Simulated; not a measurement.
# Au12Pr2, r2SCAN: a self-consistent calculation at fixed positions

Program: an electronic-structure code (development build), plane waves with its own PAW datasets. The cell matches entry 2105396 of the Crystallography Open Database, at 0.972 times its volume per atom.

## Input

Lengths are in Å, energies in eV and positions fractional. Keys for the starting density, mixing and convergence are left out.

```yaml
crystal:
  lattice:
    - [3.84524137, 3.83533733, 0.0]
    - [3.84524137, -3.83533733, 0.0]
    - [1.60723661, 0.0, -8.84404524]
  atoms:
    - { symbol: Au, position: [0.8433, 0.9599, 0.6351] }
    - { symbol: Au, position: [0.0401, 0.1567, 0.8649] }
    - { symbol: Au, position: [0.1567, 0.0401, 0.3649] }
    - { symbol: Au, position: [0.9599, 0.8433, 0.1351] }
    - { symbol: Au, position: [0.5421, 0.1649, 0.8725] }
    - { symbol: Au, position: [0.8351, 0.4579, 0.6275] }
    - { symbol: Au, position: [0.4579, 0.8351, 0.1275] }
    - { symbol: Au, position: [0.1649, 0.5421, 0.3725] }
    - { symbol: Pr, position: [0.3148, 0.6852, 0.75] }
    - { symbol: Pr, position: [0.6852, 0.3148, 0.25] }
    - { symbol: Au, position: [0.3821, 0.2213, 0.5814] }
    - { symbol: Au, position: [0.7787, 0.6179, 0.9186] }
    - { symbol: Au, position: [0.6179, 0.7787, 0.4186] }
    - { symbol: Au, position: [0.2213, 0.3821, 0.0814] }
kpoints:
  mp_grid: { grid: [4, 4, 2], shift: [0.0, 0.0, 0.5] }
magnetization:
  spin_polarized: false
scf:
  occupations: { method: fermi_dirac, width: 0.0105 }
  lower_state_search: standard
hamiltonian:
  pseudopotentials: { kind: paw }
  xc: r2scan
basis:
  ecutwfc: 500
```

## Result

- Free energy: -171862.1536 eV per cell, -12275.8681 eV per atom (its zero depends on the PAW datasets)
- Energy extrapolated to zero smearing: -171862.1445 eV per cell
- Valence electrons: 254
- k-points at the start of the run: 10
- Spin: not polarised

Electrons near each atom are the smooth valence density's integral over a sphere (radii in Å: Au 1.40, Pr 1.40). The spheres may overlap, only waves up to 11 Å⁻¹ are summed, and the values aren't ionic charges.

| Atom | Electrons |
|---|---|
| Au 1 | 18.01 |
| Au 2 | 18.01 |
| Au 3 | 18.01 |
| Au 4 | 18.01 |
| Au 5 | 18.01 |
| Au 6 | 18.01 |
| Au 7 | 18.01 |
| Au 8 | 18.01 |
| Pr 9 | 10.38 |
| Pr 10 | 10.38 |
| Au 11 | 17.96 |
| Au 12 | 17.96 |
| Au 13 | 17.96 |
| Au 14 | 17.96 |

Long-wave Fourier components of the smooth valence density, as its integral over the cell times exp(-iG·r), in electrons:

| h k l | d, Å | Re | Im |
|---|---|---|---|
| 1 0 0 | 5.387 | 8.80 | 0.00 |
| 0 1 0 | 5.387 | 8.80 | 0.00 |
| 0 1 1 | 4.885 | 25.6 | 0.00 |
| 1 0 1 | 4.885 | -25.6 | 0.00 |
| 0 0 2 | 4.422 | 5.01 | 0.00 |
| 1 0 -1 | 4.361 | 27.9 | 0.00 |
| 0 1 -1 | 4.361 | -27.9 | 0.00 |
| 1 -1 0 | 3.835 | 21.2 | 0.00 |
| 1 1 0 | 3.783 | -26.3 | 0.00 |
| 0 1 2 | 3.654 | -0.15 | 0.00 |
| 1 0 2 | 3.654 | -0.15 | 0.00 |
| 1 -1 1 | 3.519 | 12.2 | 0.00 |
| 1 -1 -1 | 3.519 | -12.2 | 0.00 |
| 0 1 -2 | 3.223 | -13.3 | 0.00 |

This state isn't known to be the ground state.
